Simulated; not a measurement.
# B8Co6Sc2, a composed functional: a self-consistent calculation at fixed positions

Program: an electronic-structure code (development build), plane waves with its own PAW datasets. The cell is a known structure type with other elements put in, then strained and with its atoms displaced. It was generated, and needn't be a real material.

## Input

Lengths are in Å, energies in eV and positions fractional. Keys for the starting density, mixing and convergence are left out.

```yaml
crystal:
  lattice:
    - [7.137981, 0.06316, -0.077111]
    - [-3.514292, 6.192371, 0.054266]
    - [-0.035034, 0.008242, 3.151436]
  atoms:
    - { symbol: B, position: [0.407648, 0.461534, 0.24105] }
    - { symbol: B, position: [0.943237, 0.400804, 0.744899] }
    - { symbol: B, position: [0.539858, 0.944314, 0.25195] }
    - { symbol: B, position: [0.592998, 0.548142, 0.77865] }
    - { symbol: B, position: [0.053189, 0.594344, 0.25083] }
    - { symbol: B, position: [0.457727, 0.056882, 0.741983] }
    - { symbol: Co, position: [0.070019, 0.326703, 0.227403] }
    - { symbol: Co, position: [0.745835, 0.078817, 0.756074] }
    - { symbol: Co, position: [0.680394, 0.749184, 0.245107] }
    - { symbol: Co, position: [0.921162, 0.668023, 0.745127] }
    - { symbol: Co, position: [0.251644, 0.932128, 0.25818] }
    - { symbol: Co, position: [0.326742, 0.24322, 0.754545] }
    - { symbol: Sc, position: [0.674121, 0.335296, 0.23924] }
    - { symbol: Sc, position: [0.321929, 0.660016, 0.763637] }
    - { symbol: B, position: [0.005252, 0.00223, 0.987632] }
    - { symbol: B, position: [0.000726, 0.996084, 0.508124] }
kpoints:
  mp_grid: { grid: [3, 3, 6], shift: [0.0, 0.5, 0.5] }
magnetization:
  spin_polarized: false
scf:
  occupations: { method: fermi_dirac }
  lower_state_search: "off"
hamiltonian:
  pseudopotentials: { kind: paw }
  xc: { exchange: { rpbe: 0.72, pbe: 0.28 }, correlation: pbe }
basis:
  ecutwfc: 420
```

## Result

- Free energy: -36315.9258 eV per cell, -2269.7454 eV per atom (its zero depends on the PAW datasets)
- Energy extrapolated to zero smearing: -36315.8749 eV per cell
- Valence electrons: 148
- k-points at the start of the run: 27
- Spin: not polarised

Electrons near each atom are the smooth valence density's integral over a sphere (radii in Å: B 1.15, Co 1.39, Sc 1.40). The spheres may overlap, only waves up to 11 Å⁻¹ are summed, and the values aren't ionic charges.

| Atom | Electrons |
|---|---|
| B 1 | 3.20 |
| B 2 | 3.37 |
| B 3 | 3.21 |
| B 4 | 3.29 |
| B 5 | 3.30 |
| B 6 | 3.33 |
| Co 7 | 17.58 |
| Co 8 | 17.58 |
| Co 9 | 17.55 |
| Co 10 | 17.61 |
| Co 11 | 17.56 |
| Co 12 | 17.56 |
| Sc 13 | 10.30 |
| Sc 14 | 10.22 |
| B 15 | 3.51 |
| B 16 | 3.49 |

Long-wave Fourier components of the smooth valence density, as its integral over the cell times exp(-iG·r), in electrons:

| h k l | d, Å | Re | Im |
|---|---|---|---|
| 1 0 0 | 6.239 | 5.71 | 0.92 |
| 0 1 0 | 6.223 | 4.51 | -1.27 |
| 1 -1 0 | 6.144 | 3.22 | -1.92 |
| 1 1 0 | 3.615 | -20.6 | -1.14 |
| 2 -1 0 | 3.568 | -19.7 | 0.71 |
| 1 -2 0 | 3.559 | -17.6 | -3.13 |
| 0 0 1 | 3.151 | 3.30 | 0.33 |
| 2 0 0 | 3.119 | -25.0 | 0.91 |
| 0 2 0 | 3.112 | -21.3 | -3.07 |
| 2 -2 0 | 3.072 | -22.5 | -3.17 |
| 1 0 -1 | 2.831 | 4.63 | 0.71 |
| 1 -1 -1 | 2.829 | -4.74 | 4.11 |
| 0 1 1 | 2.817 | 3.76 | -2.28 |
| 0 1 -1 | 2.805 | -6.98 | -2.09 |

This state isn't known to be the ground state.
